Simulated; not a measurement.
# Pt3S4Cs2, PBE: a self-consistent calculation at fixed positions

Program: an electronic-structure code (development build), plane waves with its own PAW datasets. The cell is strained, with displaced atoms. It was generated, and needn't be a real material.

## Input

Lengths are in Å, energies in eV and positions fractional. Keys for the starting density, mixing and convergence are left out.

```yaml
crystal:
  lattice:
    - [-5.291599, -0.174671, 3.031679]
    - [5.392025, 0.160933, 3.202358]
    - [0.260352, 6.817304, 3.102399]
  atoms:
    - { symbol: Pt, position: [0.002348, 0.993889, 0.022472] }
    - { symbol: S, position: [0.727044, 0.04927, 0.239618] }
    - { symbol: S, position: [0.295672, 0.952182, 0.757006] }
    - { symbol: S, position: [0.970864, 0.279801, 0.776512] }
    - { symbol: S, position: [0.055627, 0.717873, 0.228324] }
    - { symbol: Pt, position: [0.010759, 0.52239, 0.998292] }
    - { symbol: Pt, position: [0.486286, 0.00079, 0.995723] }
    - { symbol: Cs, position: [0.670424, 0.649745, 0.67734] }
    - { symbol: Cs, position: [0.332222, 0.329353, 0.334682] }
kpoints:
  mp_grid: { grid: [4, 4, 3], shift: [0.0, 0.0, 0.5] }
magnetization:
  spin_polarized: false
scf:
  occupations: { method: fermi_dirac }
  lower_state_search: "off"
hamiltonian:
  pseudopotentials: { kind: paw }
  xc: pbe
basis:
  ecutwfc: 420
```

## Result

- Free energy: -52524.3698 eV per cell, -5836.0411 eV per atom (its zero depends on the PAW datasets)
- Energy extrapolated to zero smearing: -52524.3664 eV per cell
- Valence electrons: 96
- k-points at the start of the run: 26
- Spin: not polarised

Electrons near each atom are the smooth valence density's integral over a sphere (radii in Å: Pt 1.40, S 1.32, Cs 1.40). The spheres may overlap, only waves up to 11 Å⁻¹ are summed, and the values aren't ionic charges.

| Atom | Electrons |
|---|---|
| Pt 1 | 17.25 |
| S 2 | 5.36 |
| S 3 | 5.50 |
| S 4 | 5.41 |
| S 5 | 5.69 |
| Pt 6 | 17.09 |
| Pt 7 | 17.11 |
| Cs 8 | 6.70 |
| Cs 9 | 6.70 |

Long-wave Fourier components of the smooth valence density, as the integral over the cell of the density times exp(-iG·r), in electrons:

| h k l | d, Å | Re | Im |
|---|---|---|---|
| 0 0 1 | 6.814 | 43.9 | -1.40 |
| 1 -1 0 | 5.332 | -11.7 | -3.47 |
| 0 1 1 | 5.114 | 15.4 | 0.48 |
| 0 1 0 | 5.020 | 15.5 | 2.09 |
| 1 0 0 | 5.006 | 15.8 | -3.03 |
| 1 0 1 | 4.886 | 15.9 | -4.89 |
| 1 -1 -1 | 4.332 | -19.7 | -0.31 |
| 1 -1 1 | 4.078 | -18.3 | -4.55 |
| 0 1 2 | 3.538 | 16.6 | -1.17 |
| 1 0 -1 | 3.514 | 16.2 | 0.45 |
| 0 1 -1 | 3.446 | 15.4 | 4.24 |
| 0 0 2 | 3.407 | 19.3 | -2.15 |
| 1 0 2 | 3.391 | 14.6 | -5.76 |
| 1 1 1 | 3.116 | 6.27 | -1.06 |

This state isn't known to be the ground state.
